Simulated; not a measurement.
# Co3O8V2, PBE +U: a self-consistent calculation at fixed positions

Program: an electronic-structure code (development build), plane waves with its own PAW datasets. The cell is a known structure type with other elements put in, at an estimated volume. It was generated, and needn't be a real material.

## Input

Lengths are in Å, energies in eV and positions fractional. Keys for the starting density, mixing and convergence are left out.

```yaml
crystal:
  lattice:
    - [0.0, 5.36265206, 0.0]
    - [4.98870712, -2.68132653, 0.0]
    - [1.5208497, 0.0, -4.29235575]
  atoms:
    - { symbol: Co, position: [0.261, 0.0, 0.0], spin: 3.0 }
    - { symbol: Co, position: [0.739, 0.0, 0.0], spin: 3.0 }
    - { symbol: O, position: [0.082, 0.164, 0.101] }
    - { symbol: O, position: [0.918, 0.836, 0.899] }
    - { symbol: Co, position: [0.0, 0.0, 0.5], spin: 3.0 }
    - { symbol: O, position: [0.324, 0.182, 0.61] }
    - { symbol: O, position: [0.142, 0.818, 0.39] }
    - { symbol: O, position: [0.676, 0.818, 0.39] }
    - { symbol: O, position: [0.858, 0.182, 0.61] }
    - { symbol: V, position: [0.7202, 0.4404, 0.343], spin: 2.0 }
    - { symbol: V, position: [0.2798, 0.5596, 0.657], spin: 2.0 }
    - { symbol: O, position: [0.601, 0.202, 0.066] }
    - { symbol: O, position: [0.399, 0.798, 0.934] }
kpoints:
  mp_grid: { grid: [4, 4, 4], shift: [0.0, 0.0, 0.5] }
magnetization:
  spin_polarized: true
scf:
  occupations: { method: fermi_dirac }
hamiltonian:
  pseudopotentials: { kind: paw }
  xc: pbe
  hubbard:
    projectors: all-electron-ortho-atomic
    sites:
      - { species: Co, l: d, u_eff: 4.98 }
      - { species: V, l: d, u_eff: 1.34 }
basis:
  ecutwfc: 420
```

## Result

- Free energy: -25723.2855 eV per cell, -1978.7143 eV per atom (its zero depends on the PAW datasets)
- Energy extrapolated to zero smearing: -25723.2339 eV per cell
- Valence electrons: 125
- k-points at the start of the run: 32 (the crystal's symmetry wasn't imposed)
- Spin: collinear
- Total spin moment of the cell: about 3.0 μB

Electrons near each atom are the smooth valence density's integral over a sphere (radii in Å: Co 1.39, O 0.95, V 1.40). The spheres may overlap, only waves up to 11 Å⁻¹ are summed, and the values aren't ionic charges. The spin moments are the program's own, from other spheres that don't overlap.

| Atom | Electrons | Spin moment, μB |
|---|---|---|
| Co 1 | 20.61 | -0.05 |
| Co 2 | 20.61 | -0.05 |
| O 3 | 5.98 | -0.02 |
| O 4 | 5.98 | -0.02 |
| Co 5 | 20.76 | -0.03 |
| O 6 | 5.92 | -0.06 |
| O 7 | 5.92 | -0.06 |
| O 8 | 5.92 | -0.06 |
| O 9 | 5.92 | -0.06 |
| V 10 | 12.12 | 1.39 |
| V 11 | 12.12 | 1.39 |
| O 12 | 5.89 | -0.07 |
| O 13 | 5.89 | -0.07 |

Long-wave Fourier components of the smooth valence density, as its integral over the cell times exp(-iG·r), in electrons:

| h k l | d, Å | Re | Im |
|---|---|---|---|
| 0 1 0 | 4.702 | 42.4 | 0.00 |
| 1 -1 0 | 4.659 | 11.3 | 0.02 |
| 1 0 0 | 4.659 | 11.3 | 0.02 |
| 0 0 1 | 4.292 | 5.17 | 0.00 |
| 0 1 1 | 3.881 | 21.0 | 0.00 |
| 1 -1 -1 | 3.454 | -0.04 | -0.03 |
| 1 0 1 | 3.454 | -0.04 | -0.03 |
| 1 -1 1 | 2.925 | -27.2 | 0.01 |
| 1 0 -1 | 2.925 | -27.2 | 0.01 |
| 0 1 -1 | 2.746 | 22.7 | 0.00 |
| 1 -2 0 | 2.706 | 20.9 | -0.04 |
| 1 1 0 | 2.706 | 20.9 | -0.04 |
| 2 -1 0 | 2.681 | 4.17 | -0.03 |
| 1 -2 -1 | 2.662 | -26.2 | 0.02 |

This state isn't known to be the ground state.
